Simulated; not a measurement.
# SrS, HSE06: a self-consistent calculation at fixed positions

Program: an electronic-structure code (development build), plane waves with its own PAW datasets. The cell is a known structure type with other elements put in, at an estimated volume. It was generated, and needn't be a real material.

## Input

Lengths are in Å, energies in eV and positions fractional. Keys for the starting density, mixing and convergence are left out.

```yaml
crystal:
  lattice:
    - [0.0, 3.066858, 3.066858]
    - [3.066858, 0.0, 3.066858]
    - [3.066858, 3.066858, 0.0]
  atoms:
    - { symbol: Sr, position: [0.0, 0.0, 0.0] }
    - { symbol: S, position: [0.5, 0.5, 0.5] }
kpoints:
  mp_grid: { grid: [3, 3, 3], shift: [0, 0, 0] }
magnetization:
  spin_polarized: false
scf:
  occupations: { method: gaussian, width: 0.0943 }
hamiltonian:
  pseudopotentials: { kind: paw }
  xc: hse06
basis:
  ecutwfc: 420
```

## Result

The hybrid ran on the mesh above. Its free energy and density were then corrected to a 5×5×5 mesh, by adding the change that a PBE run showed between the two meshes.

- Free energy: -4453.9407 eV per cell, -2226.9703 eV per atom (its zero depends on the PAW datasets)
- Valence electrons: 16
- k-points at the start of the run: 4
- Spin: not polarised

Electrons near each atom are the smooth valence density's integral over a sphere (radii in Å: Sr 1.40, S 1.32). The spheres may overlap, only waves up to 11 Å⁻¹ are summed, and the values aren't ionic charges.

| Atom | Electrons |
|---|---|
| Sr 1 | 7.99 |
| S 2 | 5.36 |

Long-wave Fourier components of the smooth valence density, as its integral over the cell times exp(-iG·r), in electrons:

| h k l | d, Å | Re | Im |
|---|---|---|---|
| 0 0 1 | 3.541 | 2.02 | 0.00 |
| 0 1 0 | 3.541 | 2.02 | 0.00 |
| 1 0 0 | 3.541 | 2.02 | 0.00 |
| 1 1 1 | 3.541 | 2.02 | 0.00 |
| 0 1 1 | 3.067 | 7.58 | 0.00 |
| 1 0 1 | 3.067 | 7.58 | 0.00 |
| 1 1 0 | 3.067 | 7.58 | 0.00 |
| 0 1 -1 | 2.169 | 3.86 | 0.00 |
| 1 0 -1 | 2.169 | 3.86 | 0.00 |
| 1 1 2 | 2.169 | 3.86 | 0.00 |
| 1 2 1 | 2.169 | 3.86 | 0.00 |
| 1 -1 0 | 2.169 | 3.86 | 0.00 |
| 2 1 1 | 2.169 | 3.86 | 0.00 |
| 0 1 2 | 1.849 | 1.46 | 0.00 |

This state isn't known to be the ground state.
